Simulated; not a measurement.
# Tl4Ca8Cl4O11, a composed functional: a self-consistent calculation at fixed positions

Program: an electronic-structure code (development build), plane waves with its own PAW datasets. The cell is a crystal's, with a point defect. It was generated, and needn't be a real material.

## Input

Lengths are in Å, energies in eV and positions fractional. Keys for the starting density, mixing and convergence are left out.

```yaml
crystal:
  lattice:
    - [5.926066, 3.415814, 0.010169]
    - [-1.992272, 3.445115, 0.004443]
    - [0.013734, 0.032544, 19.121328]
  atoms:
    - { symbol: Tl, position: [0.335605, 0.000767, 0.747607] }
    - { symbol: Tl, position: [0.833175, 0.510132, 0.749818] }
    - { symbol: Tl, position: [0.165013, 0.503534, 0.249164] }
    - { symbol: Tl, position: [0.671279, 0.99982, 0.248619] }
    - { symbol: Ca, position: [0.169309, 0.491403, 0.606842] }
    - { symbol: Ca, position: [0.665171, 0.00511, 0.608715] }
    - { symbol: Ca, position: [0.337998, 0.000702, 0.107836] }
    - { symbol: Ca, position: [0.833556, 0.498476, 0.113395] }
    - { symbol: Ca, position: [0.160258, 0.510726, 0.892315] }
    - { symbol: Ca, position: [0.66886, 0.014135, 0.89154] }
    - { symbol: Ca, position: [0.332226, 0.999427, 0.388064] }
    - { symbol: Ca, position: [0.837883, 0.503303, 0.394068] }
    - { symbol: Cl, position: [0.001217, 0.002711, 0.500726] }
    - { symbol: Cl, position: [0.508552, 0.510678, 0.502095] }
    - { symbol: Cl, position: [0.999592, 0.997716, 0.997267] }
    - { symbol: Cl, position: [0.496377, 0.489887, 0.00227] }
    - { symbol: O, position: [0.333416, 0.998028, 0.63441] }
    - { symbol: O, position: [0.836139, 0.505896, 0.632444] }
    - { symbol: O, position: [0.163907, 0.501429, 0.140616] }
    - { symbol: O, position: [0.671223, 0.005581, 0.136741] }
    - { symbol: O, position: [0.327679, 0.008363, 0.866414] }
    - { symbol: O, position: [0.841722, 0.498435, 0.867311] }
    - { symbol: O, position: [0.168415, 0.495089, 0.365427] }
    - { symbol: O, position: [0.661906, 0.008208, 0.363426] }
    - { symbol: O, position: [0.164686, 0.503804, 0.749478] }
    - { symbol: O, position: [0.671135, 0.99012, 0.754193] }
    - { symbol: O, position: [0.344458, 0.008273, 0.248887] }
kpoints:
  mp_grid: { grid: [3, 5, 1], shift: [0.0, 0.5, 0.0] }
magnetization:
  spin_polarized: false
scf:
  occupations: { method: fermi_dirac, width: 0.0423 }
  lower_state_search: "off"
hamiltonian:
  pseudopotentials: { kind: paw }
  xc: { exchange: { pbe: 0.61, b88: 0.39 }, correlation: pbe }
basis:
  ecutwfc: 420
```

## Result

- Free energy: -70991.2188 eV per cell, -2629.3044 eV per atom (its zero depends on the PAW datasets)
- Energy extrapolated to zero smearing: -70991.2152 eV per cell
- Valence electrons: 226
- k-points at the start of the run: 8
- Spin: not polarised

Electrons near each atom are the smooth valence density's integral over a sphere (radii in Å: Tl 1.40, Ca 1.40, Cl 1.28, O 0.95). The spheres may overlap, only waves up to 11 Å⁻¹ are summed, and the values aren't ionic charges.

| Atom | Electrons |
|---|---|
| Tl 1 | 11.29 |
| Tl 2 | 11.30 |
| Tl 3 | 11.35 |
| Tl 4 | 11.36 |
| Ca 5 | 8.48 |
| Ca 6 | 8.48 |
| Ca 7 | 8.43 |
| Ca 8 | 8.49 |
| Ca 9 | 8.52 |
| Ca 10 | 8.46 |
| Ca 11 | 8.50 |
| Ca 12 | 8.44 |
| Cl 13 | 6.23 |
| Cl 14 | 6.23 |
| Cl 15 | 6.23 |
| Cl 16 | 6.23 |
| O 17 | 5.63 |
| O 18 | 5.60 |
| O 19 | 5.64 |
| O 20 | 5.64 |
| O 21 | 5.59 |
| O 22 | 5.62 |
| O 23 | 5.61 |
| O 24 | 5.61 |
| O 25 | 5.57 |
| O 26 | 5.58 |
| O 27 | 5.59 |

Long-wave Fourier components of the smooth valence density, as its integral over the cell times exp(-iG·r), in electrons:

| h k l | d, Å | Re | Im |
|---|---|---|---|
| 0 0 1 | 19.121 | -0.16 | 5.39 |
| 0 0 2 | 9.561 | -30.7 | -0.65 |
| 1 0 0 | 6.840 | -1.90 | -4.39 |
| 1 0 1 | 6.446 | -4.36 | 3.55 |
| 1 0 -1 | 6.434 | 4.93 | -3.19 |
| 0 0 3 | 6.374 | -1.31 | -3.15 |
| 1 0 2 | 5.571 | 3.01 | 5.88 |
| 1 0 -2 | 5.555 | 2.66 | 3.19 |
| 0 0 4 | 4.780 | -21.0 | 1.85 |
| 1 0 3 | 4.670 | 3.04 | -3.93 |
| 1 0 -3 | 4.656 | -6.06 | -0.66 |
| 0 1 0 | 3.980 | 5.27 | -0.41 |
| 1 0 4 | 3.924 | -3.06 | -1.55 |
| 1 0 -4 | 3.913 | -2.80 | -6.05 |

This state isn't known to be the ground state.
